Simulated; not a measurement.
# Dy2Ni2Mg10, r2SCAN: a self-consistent calculation at fixed positions

Program: an electronic-structure code (development build), plane waves with its own PAW datasets. The cell is a known structure type with other elements put in, at an estimated volume. It was generated, and needn't be a real material.

## Input

Lengths are in Å, energies in eV and positions fractional. Keys for the starting density, mixing and convergence are left out.

```yaml
crystal:
  lattice:
    - [4.49866744, 0.0, 0.0]
    - [2.24933322, -5.01225997, 0.0]
    - [0.0, 0.0, -13.84315046]
  atoms:
    - { symbol: Dy, position: [0.60948, 0.78104, 0.75] }
    - { symbol: Dy, position: [0.39052, 0.21896, 0.25] }
    - { symbol: Ni, position: [0.3254, 0.3492, 0.75] }
    - { symbol: Ni, position: [0.6746, 0.6508, 0.25] }
    - { symbol: Mg, position: [0.9031, 0.1938, 0.8586] }
    - { symbol: Mg, position: [0.0969, 0.8062, 0.3586] }
    - { symbol: Mg, position: [0.0969, 0.8062, 0.1414] }
    - { symbol: Mg, position: [0.9031, 0.1938, 0.6414] }
    - { symbol: Mg, position: [0.2067, 0.5866, 0.92338] }
    - { symbol: Mg, position: [0.7933, 0.4134, 0.42338] }
    - { symbol: Mg, position: [0.7933, 0.4134, 0.07662] }
    - { symbol: Mg, position: [0.2067, 0.5866, 0.57662] }
    - { symbol: Mg, position: [0.5, 0.0, 0.0] }
    - { symbol: Mg, position: [0.5, 0.0, 0.5] }
kpoints:
  mp_grid: { grid: [5, 4, 2], shift: [0.5, 0.0, 0.0] }
magnetization:
  spin_polarized: false
scf:
  occupations: { method: fermi_dirac }
  lower_state_search: standard
hamiltonian:
  pseudopotentials: { kind: paw }
  xc: r2scan
basis:
  ecutwfc: 500
```

## Result

- Free energy: -52183.1194 eV per cell, -3727.3657 eV per atom (its zero depends on the PAW datasets)
- Energy extrapolated to zero smearing: -52182.7092 eV per cell
- Valence electrons: 176
- k-points at the start of the run: 22
- Spin: not polarised

Electrons near each atom are the smooth valence density's integral over a sphere (radii in Å: Dy 1.40, Ni 1.38, Mg 1.40). The spheres may overlap, only waves up to 11 Å⁻¹ are summed, and the values aren't ionic charges.

| Atom | Electrons |
|---|---|
| Dy 1 | 17.77 |
| Dy 2 | 17.77 |
| Ni 3 | 17.48 |
| Ni 4 | 17.48 |
| Mg 5 | 8.93 |
| Mg 6 | 8.93 |
| Mg 7 | 8.93 |
| Mg 8 | 8.93 |
| Mg 9 | 8.93 |
| Mg 10 | 8.93 |
| Mg 11 | 8.93 |
| Mg 12 | 8.93 |
| Mg 13 | 8.86 |
| Mg 14 | 8.86 |

Long-wave Fourier components of the smooth valence density, as its integral over the cell times exp(-iG·r), in electrons:

| h k l | d, Å | Re | Im |
|---|---|---|---|
| 0 0 2 | 6.922 | -38.3 | 0.00 |
| 0 1 0 | 5.012 | -13.0 | 0.00 |
| 0 1 1 | 4.713 | 11.0 | 0.00 |
| 0 1 -1 | 4.713 | -11.0 | 0.00 |
| 1 0 0 | 4.104 | -18.5 | 0.00 |
| 1 1 0 | 4.104 | -18.4 | 0.00 |
| 0 1 2 | 4.060 | 10.2 | 0.00 |
| 0 1 -2 | 4.060 | 10.2 | 0.00 |
| 1 0 1 | 3.935 | 8.42 | 0.00 |
| 1 0 -1 | 3.935 | -8.42 | 0.00 |
| 1 1 1 | 3.935 | -8.41 | 0.00 |
| 1 1 -1 | 3.935 | 8.41 | 0.00 |
| 1 0 2 | 3.530 | 19.3 | 0.00 |
| 1 0 -2 | 3.530 | 19.3 | 0.00 |

This state isn't known to be the ground state.
